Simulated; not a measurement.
# TeCe, a composed functional: a self-consistent calculation at fixed positions

Program: an electronic-structure code (development build), plane waves with its own PAW datasets. The cell is a known structure type with other elements put in, at an estimated volume. It was generated, and needn't be a real material.

## Input

Lengths are in Å, energies in eV and positions fractional. Keys for the starting density, mixing and convergence are left out.

```yaml
crystal:
  lattice:
    - [3.91595, 0.0, 0.0]
    - [0.0, 3.91595, 0.0]
    - [0.0, 0.0, 3.91595]
  atoms:
    - { symbol: Te, position: [0.5, 0.5, 0.5] }
    - { symbol: Ce, position: [0.0, 0.0, 0.0] }
kpoints:
  mp_grid: { grid: [3, 3, 3], shift: [0, 0, 0] }
magnetization:
  spin_polarized: false
scf:
  occupations: { method: cold, width: 0.1896 }
hamiltonian:
  pseudopotentials: { kind: paw }
  xc: { preset: r2scan0, exx: 0.125 }
basis:
  ecutwfc: 500
```

## Result

The hybrid ran on the mesh above. Its free energy and density were then corrected to a 5×5×5 mesh, by adding the change that an r2SCAN run showed between the two meshes.

- Free energy: -13586.1832 eV per cell, -6793.0916 eV per atom (its zero depends on the PAW datasets)
- Valence electrons: 28
- Spin: not polarised

Electrons near each atom are the smooth valence density's integral over a sphere (radii in Å: Te 1.40, Ce 1.40). The spheres may overlap, only waves up to 11 Å⁻¹ are summed, and the values aren't ionic charges.

| Atom | Electrons |
|---|---|
| Te 1 | 14.23 |
| Ce 2 | 9.26 |

Long-wave Fourier components of the smooth valence density, as its integral over the cell times exp(-iG·r), in electrons:

| h k l | d, Å | Re | Im |
|---|---|---|---|
| 0 0 1 | 3.916 | -4.89 | 0.00 |
| 0 1 0 | 3.916 | -5.02 | 0.00 |
| 1 0 0 | 3.916 | -5.02 | 0.00 |
| 0 1 1 | 2.769 | 12.7 | 0.00 |
| 0 1 -1 | 2.769 | 12.7 | 0.00 |
| 1 0 1 | 2.769 | 12.6 | 0.00 |
| 1 0 -1 | 2.769 | 12.6 | 0.00 |
| 1 1 0 | 2.769 | 12.5 | 0.00 |
| 1 -1 0 | 2.769 | 12.5 | 0.00 |
| 1 1 1 | 2.261 | -4.57 | 0.00 |
| 1 1 -1 | 2.261 | -4.57 | 0.00 |
| 1 -1 1 | 2.261 | -4.59 | 0.00 |
| 1 -1 -1 | 2.261 | -4.59 | 0.00 |
| 0 0 2 | 1.958 | 7.20 | 0.00 |

A later search on this cell and these settings reached a lower state, so the state above isn't the ground state.
